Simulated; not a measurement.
# O3Pr, revPBE with spin-orbit coupling: a self-consistent calculation at fixed positions

Program: an electronic-structure code (development build), plane waves with its own PAW datasets. The cell is a crystal's, with a point defect. It was generated, and needn't be a real material.

## Input

Lengths are in Å, energies in eV and positions fractional. Keys for the starting density, mixing and convergence are left out.

```yaml
crystal:
  lattice:
    - [3.985278, -0.047066, 0.008081]
    - [-0.047066, 4.027978, 0.025715]
    - [0.008081, 0.025715, 3.98776]
  atoms:
    - { symbol: O, position: [0.496561, 0.478227, 0.987933] }
    - { symbol: O, position: [0.995229, 0.49055, 0.504805] }
    - { symbol: O, position: [0.509242, 0.999848, 0.483019] }
    - { symbol: Pr, position: [0.022961, 0.005661, 0.995254], spin: 2, spin_axis: [0.00203, 0.00645, 0.99998] }
kpoints:
  mp_grid: { grid: [5, 5, 5], shift: [0.5, 0.0, 0.5] }
magnetization:
  noncollinear: true
  spin_orbit: true
scf:
  occupations: { method: cold, width: 0.0795 }
hamiltonian:
  pseudopotentials: { kind: paw_fr }
  xc: revpbe
basis:
  ecutwfc: 420
```

## Result

- Free energy: -8651.7112 eV per cell, -2162.9278 eV per atom (its zero depends on the PAW datasets)
- Energy extrapolated to zero smearing: -8651.7108 eV per cell
- Valence electrons: 31
- k-points at the start of the run: 125
- Spin: spinor wavefunctions
- Total spin moment of the cell: about (-0.2, -1.1, 0.1) μB

Electrons near each atom are the smooth valence density's integral over a sphere (radii in Å: O 0.95, Pr 1.40). The spheres may overlap, only waves up to 11 Å⁻¹ are summed, and the values aren't ionic charges. The spin moments are the program's own, under a smooth weight round each atom that overlaps its neighbours', so an atom can show some of a neighbour's spin and they needn't add up to the total.

| Atom | Electrons | Spin moment (x, y, z), μB |
|---|---|---|
| O 1 | 5.32 | -0.15, -0.92, 0.05 |
| O 2 | 5.31 | -0.15, -0.93, 0.05 |
| O 3 | 5.32 | -0.14, -0.90, 0.05 |
| Pr 4 | 10.08 | 0.25, 1.64, -0.10 |

Long-wave Fourier components of the smooth valence density, as its integral over the cell times exp(-iG·r), in electrons:

| h k l | d, Å | Re | Im |
|---|---|---|---|
| 0 1 0 | 4.027 | 2.60 | -1.29 |
| 0 0 1 | 3.987 | 2.51 | 0.22 |
| 1 0 0 | 3.984 | 2.42 | -0.77 |
| 1 -1 0 | 2.866 | 0.87 | -0.67 |
| 0 1 1 | 2.852 | 1.02 | -1.28 |
| 1 0 1 | 2.825 | 0.84 | -0.79 |
| 0 1 -1 | 2.815 | 0.82 | 0.22 |
| 1 0 -1 | 2.812 | 0.71 | -1.61 |
| 1 1 0 | 2.800 | 0.68 | -0.39 |
| 1 -1 -1 | 2.334 | 14.1 | -1.76 |
| 1 -1 1 | 2.321 | 14.1 | -0.47 |
| 1 1 1 | 2.304 | 13.9 | 0.67 |
| 1 1 -1 | 2.278 | 13.6 | -0.57 |
| 0 2 0 | 2.013 | 11.2 | 0.95 |

This state isn't known to be the ground state. An open f shell has many self-consistent states, and a run often ends in a higher one.
